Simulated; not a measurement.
# Mg4In4Ni8, PBE: a self-consistent calculation at fixed positions

Program: an electronic-structure code (development build), plane waves with its own PAW datasets. The cell is disordered. It was generated, and needn't be a real material.

## Input

Lengths are in Å, energies in eV and positions fractional. Keys for the starting density, mixing and convergence are left out.

```yaml
crystal:
  lattice:
    - [5.575899, -1.043844, -0.044491]
    - [-0.98202, 6.033195, 0.008931]
    - [0.713523, -0.121486, 6.208677]
  atoms:
    - { symbol: Mg, position: [0.187148, 0.029543, 0.189194] }
    - { symbol: Mg, position: [0.029822, 0.352973, 0.270169] }
    - { symbol: Mg, position: [0.600194, 0.589554, 0.370739] }
    - { symbol: Mg, position: [0.468002, 0.899976, 0.729406] }
    - { symbol: In, position: [0.899204, 0.258162, 0.852068] }
    - { symbol: In, position: [0.548996, 0.355141, 0.038392] }
    - { symbol: In, position: [0.50255, 0.290613, 0.647458] }
    - { symbol: In, position: [0.35148, 0.651064, 0.044103] }
    - { symbol: Ni, position: [0.301271, 0.780661, 0.398803] }
    - { symbol: Ni, position: [0.080444, 0.966644, 0.774833] }
    - { symbol: Ni, position: [0.716942, 0.668295, 0.762618] }
    - { symbol: Ni, position: [0.936802, 0.648404, 0.10163] }
    - { symbol: Ni, position: [0.2414, 0.514438, 0.650325] }
    - { symbol: Ni, position: [0.853496, 0.01501, 0.510326] }
    - { symbol: Ni, position: [0.60165, 0.122581, 0.309354] }
    - { symbol: Ni, position: [0.760431, 0.919159, 0.060181] }
kpoints:
  mp_grid: { grid: [4, 3, 3], shift: [0.0, 0.5, 0.0] }
magnetization:
  spin_polarized: false
scf:
  occupations: { method: fermi_dirac }
  lower_state_search: "off"
hamiltonian:
  pseudopotentials: { kind: paw }
  xc: pbe
basis:
  ecutwfc: 420
```

## Result

- Free energy: -76791.2569 eV per cell, -4799.4536 eV per atom (its zero depends on the PAW datasets)
- Energy extrapolated to zero smearing: -76791.0986 eV per cell
- Valence electrons: 236
- k-points at the start of the run: 19
- Spin: not polarised

Electrons near each atom are the smooth valence density's integral over a sphere (radii in Å: Mg 1.40, In 1.40, Ni 1.38). The spheres may overlap, only waves up to 11 Å⁻¹ are summed, and the values aren't ionic charges.

| Atom | Electrons |
|---|---|
| Mg 1 | 9.66 |
| Mg 2 | 9.59 |
| Mg 3 | 9.77 |
| Mg 4 | 9.97 |
| In 5 | 12.17 |
| In 6 | 12.43 |
| In 7 | 12.22 |
| In 8 | 12.35 |
| Ni 9 | 18.11 |
| Ni 10 | 18.02 |
| Ni 11 | 18.21 |
| Ni 12 | 18.23 |
| Ni 13 | 18.13 |
| Ni 14 | 17.90 |
| Ni 15 | 18.31 |
| Ni 16 | 18.33 |

Long-wave Fourier components of the smooth valence density, as its integral over the cell times exp(-iG·r), in electrons:

| h k l | d, Å | Re | Im |
|---|---|---|---|
| 0 0 1 | 6.214 | 3.23 | 3.46 |
| 0 1 0 | 5.750 | 14.4 | 23.9 |
| 1 0 0 | 5.308 | -2.68 | 16.5 |
| 1 -1 0 | 4.789 | 4.59 | 13.6 |
| 1 0 1 | 4.256 | 18.5 | 22.9 |
| 0 1 1 | 4.222 | -10.8 | 1.42 |
| 0 1 -1 | 4.219 | -5.77 | 13.7 |
| 1 -1 1 | 3.973 | 7.25 | 12.1 |
| 1 0 -1 | 3.847 | 10.6 | 11.9 |
| 1 -1 -1 | 3.636 | 15.9 | -47.5 |
| 1 1 0 | 3.373 | 20.6 | 19.5 |
| 0 0 2 | 3.107 | -20.0 | -14.2 |
| 1 1 1 | 3.049 | -9.32 | 3.77 |
| 1 -2 0 | 2.985 | 5.79 | -7.48 |

This state isn't known to be the ground state.
